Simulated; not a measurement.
# Pd6La2, r2SCAN: a self-consistent calculation at fixed positions

Program: an electronic-structure code (development build), plane waves with its own PAW datasets. The cell is a known structure type with other elements put in, then strained and with its atoms displaced. It was generated, and needn't be a real material.

## Input

Lengths are in Å, energies in eV and positions fractional. Keys for the starting density, mixing and convergence are left out.

```yaml
crystal:
  lattice:
    - [4.207024, 0.00445, -0.011119]
    - [2.098358, -4.98855, -0.040311]
    - [0.017894, -0.048289, -6.866196]
  atoms:
    - { symbol: Pd, position: [0.655191, 0.587423, 0.737306] }
    - { symbol: Pd, position: [0.265567, 0.429839, 0.252498] }
    - { symbol: La, position: [0.41172, 0.138209, 0.749003] }
    - { symbol: La, position: [0.585635, 0.858629, 0.266467] }
    - { symbol: Pd, position: [0.152956, 0.732697, 0.940574] }
    - { symbol: Pd, position: [0.852218, 0.268375, 0.450923] }
    - { symbol: Pd, position: [0.847988, 0.305591, 0.025231] }
    - { symbol: Pd, position: [0.1327, 0.715785, 0.581015] }
kpoints:
  mp_grid: { grid: [5, 4, 3], shift: [0.5, 0.5, 0.5] }
magnetization:
  spin_polarized: false
scf:
  occupations: { method: fermi_dirac }
  lower_state_search: "off"
hamiltonian:
  pseudopotentials: { kind: paw }
  xc: r2scan
basis:
  ecutwfc: 500
```

## Result

- Free energy: -54447.3636 eV per cell, -6805.9204 eV per atom (its zero depends on the PAW datasets)
- Energy extrapolated to zero smearing: -54447.3029 eV per cell
- Valence electrons: 130
- k-points at the start of the run: 30
- Spin: not polarised

Electrons near each atom are the smooth valence density's integral over a sphere (radii in Å: Pd 1.40, La 1.40). The spheres may overlap, only waves up to 11 Å⁻¹ are summed, and the values aren't ionic charges.

| Atom | Electrons |
|---|---|
| Pd 1 | 17.94 |
| Pd 2 | 17.56 |
| La 3 | 8.35 |
| La 4 | 8.27 |
| Pd 5 | 17.60 |
| Pd 6 | 17.49 |
| Pd 7 | 17.50 |
| Pd 8 | 17.72 |

Long-wave Fourier components of the smooth valence density, as its integral over the cell times exp(-iG·r), in electrons:

| h k l | d, Å | Re | Im |
|---|---|---|---|
| 0 0 1 | 6.866 | -1.01 | 6.43 |
| 0 1 0 | 4.990 | -29.4 | 2.09 |
| 0 1 1 | 4.064 | -23.5 | 0.50 |
| 0 1 -1 | 4.010 | 20.9 | 0.18 |
| 1 0 0 | 3.880 | 14.6 | -1.64 |
| 1 1 0 | 3.874 | 21.5 | -1.50 |
| 0 0 2 | 3.433 | 3.70 | 0.56 |
| 1 1 1 | 3.389 | 10.5 | 5.63 |
| 1 0 -1 | 3.378 | 5.41 | 0.69 |
| 1 0 1 | 3.377 | -4.71 | -4.35 |
| 1 1 -1 | 3.359 | -7.78 | -10.2 |
| 0 1 2 | 2.847 | 13.5 | -2.85 |
| 0 1 -2 | 2.810 | 2.75 | -9.33 |
| 1 -1 0 | 2.612 | -23.0 | 2.43 |

This state isn't known to be the ground state.
